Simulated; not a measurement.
# Cl5Br2SbI3, a composed functional: a self-consistent calculation at fixed positions

Program: an electronic-structure code (development build), plane waves with its own PAW datasets. The cell is a crystal's, with a point defect. It was generated, and needn't be a real material.

## Input

Lengths are in Å, energies in eV and positions fractional. Keys for the starting density, mixing and convergence are left out.

```yaml
crystal:
  lattice:
    - [6.9468, 0.117816, 0.068446]
    - [1.202204, 6.899875, 0.006117]
    - [0.997462, 0.135056, 7.535983]
  atoms:
    - { symbol: Cl, position: [0.690684, 0.702141, 0.455539] }
    - { symbol: Cl, position: [0.265693, 0.307335, 0.52656] }
    - { symbol: Cl, position: [0.81783, 0.228153, 0.503741] }
    - { symbol: Cl, position: [0.136614, 0.7791, 0.506928] }
    - { symbol: Br, position: [0.486212, 0.231794, 0.92854] }
    - { symbol: Br, position: [0.521366, 0.738577, 0.100783] }
    - { symbol: Sb, position: [0.999634, 0.521002, 0.496032] }
    - { symbol: I, position: [0.673464, 0.256968, 0.20535] }
    - { symbol: I, position: [0.353851, 0.752912, 0.83687] }
    - { symbol: I, position: [0.973368, 0.998874, 0.99652] }
    - { symbol: Cl, position: [0.072048, 0.457451, 0.209152] }
kpoints:
  mp_grid: { grid: [3, 3, 3], shift: [0.0, 0.5, 0.5] }
magnetization:
  spin_polarized: false
scf:
  occupations: { method: fermi_dirac }
  lower_state_search: "off"
hamiltonian:
  pseudopotentials: { kind: paw }
  xc: { exchange: rpbe, correlation: vwn5 }
total_charge: 1
basis:
  ecutwfc: 420
```

## Result

- Free energy: -40473.3346 eV per cell, -3679.3941 eV per atom (its zero depends on the PAW datasets)
- Energy extrapolated to zero smearing: -40473.2566 eV per cell
- Valence electrons: 114
- k-points at the start of the run: 14
- Spin: not polarised

Electrons near each atom are the smooth valence density's integral over a sphere (radii in Å: Cl 1.28, Br 1.40, Sb 1.40, I 1.40). The spheres may overlap, only waves up to 11 Å⁻¹ are summed, and the values aren't ionic charges.

| Atom | Electrons |
|---|---|
| Cl 1 | 6.25 |
| Cl 2 | 6.33 |
| Cl 3 | 6.19 |
| Cl 4 | 6.31 |
| Br 5 | 5.98 |
| Br 6 | 6.04 |
| Sb 7 | 13.50 |
| I 8 | 14.92 |
| I 9 | 14.98 |
| I 10 | 14.98 |
| Cl 11 | 6.36 |

Long-wave Fourier components of the smooth valence density, as its integral over the cell times exp(-iG·r), in electrons:

| h k l | d, Å | Re | Im |
|---|---|---|---|
| 0 0 1 | 7.526 | 1.55 | -8.93 |
| 0 1 0 | 6.878 | -5.83 | 0.22 |
| 1 0 0 | 6.760 | 9.35 | 2.03 |
| 1 0 1 | 5.408 | 6.35 | -5.58 |
| 1 1 0 | 5.339 | 19.3 | 2.50 |
| 0 1 1 | 5.115 | 7.41 | 8.36 |
| 0 1 -1 | 5.040 | 44.7 | -6.14 |
| 1 0 -1 | 4.720 | -35.2 | 3.52 |
| 1 1 1 | 4.622 | 36.6 | 1.93 |
| 1 -1 0 | 4.430 | -20.0 | 5.51 |
| 1 1 -1 | 4.129 | 21.2 | -4.65 |
| 1 -1 1 | 3.958 | 6.99 | 9.67 |
| 0 0 2 | 3.763 | 23.4 | 2.66 |
| 1 -1 -1 | 3.691 | 16.7 | 0.78 |

This state isn't known to be the ground state.
